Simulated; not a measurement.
# FeLiO2, LDA with spin-orbit coupling: a self-consistent calculation at fixed positions

Program: an electronic-structure code (development build), plane waves with its own PAW datasets. The cell is a known structure type with other elements put in, at an estimated volume. It was generated, and needn't be a real material.

## Input

Lengths are in Å, energies in eV and positions fractional. Keys for the starting density, mixing and convergence are left out.

```yaml
crystal:
  lattice:
    - [2.98938596, 0.0, 0.0]
    - [-1.49469348, 2.58888817, 0.0]
    - [-1.49469348, 0.86296306, 4.71835009]
  atoms:
    - { symbol: Fe, position: [0.0, 0.0, 0.0], spin: 4, spin_axis: [1.0, 0.0, 0.0] }
    - { symbol: Li, position: [0.5, 0.5, 0.5] }
    - { symbol: O, position: [0.25, 0.75, 0.75] }
    - { symbol: O, position: [0.75, 0.25, 0.25] }
kpoints:
  mp_grid: { grid: [7, 7, 4], shift: [0.5, 0.5, 0.5] }
magnetization:
  noncollinear: true
  spin_orbit: true
scf:
  occupations: { method: fermi_dirac }
hamiltonian:
  pseudopotentials: { kind: paw_fr }
  xc: lda
basis:
  ecutwfc: 420
```

## Result

- Free energy: -5733.0495 eV per cell, -1433.2624 eV per atom (its zero depends on the PAW datasets)
- Energy extrapolated to zero smearing: -5732.9965 eV per cell
- Valence electrons: 31
- k-points at the start of the run: 98
- Spin: spinor wavefunctions
- Total spin moment of the cell: about (4.3, -0.2, -0.1) μB

Electrons near each atom are the smooth valence density's integral over a sphere (radii in Å: Fe 1.40, Li 1.40, O 0.95). The spheres may overlap, only waves up to 11 Å⁻¹ are summed, and the values aren't ionic charges. The spin moments are the program's own, under a smooth weight round each atom that overlaps its neighbours', so an atom can show some of a neighbour's spin and they needn't add up to the total.

| Atom | Electrons | Spin moment (x, y, z), μB |
|---|---|---|
| Fe 1 | 15.65 | 3.50, -0.14, -0.09 |
| Li 2 | 3.50 | 0.07, 0.00, 0.00 |
| O 3 | 5.61 | 0.55, -0.02, -0.01 |
| O 4 | 5.61 | 0.55, -0.02, -0.01 |

Long-wave Fourier components of the smooth valence density, as its integral over the cell times exp(-iG·r), in electrons:

| h k l | d, Å | Re | Im |
|---|---|---|---|
| 0 0 1 | 4.718 | 11.1 | 0.00 |
| 0 1 0 | 2.547 | 8.45 | 0.00 |
| 1 0 0 | 2.547 | 8.45 | 0.00 |
| 1 -1 -1 | 2.547 | 8.45 | 0.00 |
| 0 1 1 | 2.431 | 3.98 | 0.00 |
| 1 -1 0 | 2.431 | 3.98 | 0.00 |
| 1 0 -1 | 2.431 | 3.98 | 0.00 |
| 0 0 2 | 2.359 | 3.99 | 0.00 |
| 0 1 -1 | 2.089 | 16.6 | 0.00 |
| 1 -1 -2 | 2.089 | 16.6 | 0.00 |
| 1 0 1 | 2.089 | 16.6 | 0.00 |
| 0 1 2 | 1.911 | 6.55 | 0.00 |
| 1 0 -2 | 1.911 | 6.55 | 0.00 |
| 1 -1 1 | 1.911 | 6.55 | 0.00 |

This state isn't known to be the ground state.
